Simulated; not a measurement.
# OPH3, HSE06: a self-consistent calculation at fixed positions

Program: an electronic-structure code (development build), plane waves with its own PAW datasets. The system is an isolated atom, molecule or cluster in a periodic box.

## Input

Lengths are in Å, energies in eV and positions fractional. Keys for the starting density, mixing and convergence are left out.

```yaml
crystal:
  lattice:
    - [9.232701, 0.0, 0.0]
    - [0.0, 9.587154, 0.0]
    - [0.0, 0.0, 10.279714]
  atoms:
    - { symbol: O, position: [0.490991134, 0.592493741, 0.604658345] }
    - { symbol: P, position: [0.576849162, 0.54715782, 0.458322553] }
    - { symbol: H, position: [0.423150838, 0.51998483, 0.61994805] }
    - { symbol: H, position: [0.567369423, 0.407506259, 0.472125983] }
    - { symbol: H, position: [0.457039283, 0.566492482, 0.38005195] }
kpoints:
  mp_grid: { grid: [1, 1, 1], shift: [0, 0, 0] }
magnetization:
  spin_polarized: false
scf:
  occupations: { method: cold, width: 0.0485 }
hamiltonian:
  pseudopotentials: { kind: paw }
  xc: hse06
basis:
  ecutwfc: 420
```

## Result

- Free energy: -1370.5088 eV per cell, -274.1018 eV per atom (its zero depends on the PAW datasets)
- Valence electrons: 14
- k-points at the start of the run: 1
- Spin: not polarised

Electrons near each atom are the smooth valence density's integral over a sphere (radii in Å: O 0.95, P 1.39, H 0.66). The spheres may overlap, only waves up to 11 Å⁻¹ are summed, and the values aren't ionic charges.

| Atom | Electrons |
|---|---|
| O 1 | 5.90 |
| P 2 | 5.36 |
| H 3 | 1.11 |
| H 4 | 0.81 |
| H 5 | 0.79 |

Long-wave Fourier components of the smooth valence density, as its integral over the cell times exp(-iG·r), in electrons:

| h k l | d, Å | Re | Im |
|---|---|---|---|
| 0 0 1 | 10.280 | -11.4 | 2.28 |
| 0 1 0 | 9.587 | -11.7 | 4.69 |
| 1 0 0 | 9.233 | -12.4 | 1.55 |
| 0 1 1 | 7.011 | 7.93 | -5.38 |
| 0 1 -1 | 7.011 | 11.1 | -1.82 |
| 1 0 1 | 6.869 | 10.8 | -3.93 |
| 1 0 -1 | 6.869 | 9.15 | 0.88 |
| 1 1 0 | 6.650 | 10.3 | -5.55 |
| 1 -1 0 | 6.650 | 10.4 | 2.95 |
| 1 1 1 | 5.584 | -7.37 | 6.64 |
| 1 1 -1 | 5.584 | -9.20 | 2.43 |
| 1 -1 1 | 5.584 | -10.7 | -0.28 |
| 1 -1 -1 | 5.584 | -6.13 | -3.63 |
| 0 0 2 | 5.140 | 5.27 | -3.13 |

This state isn't known to be the ground state.
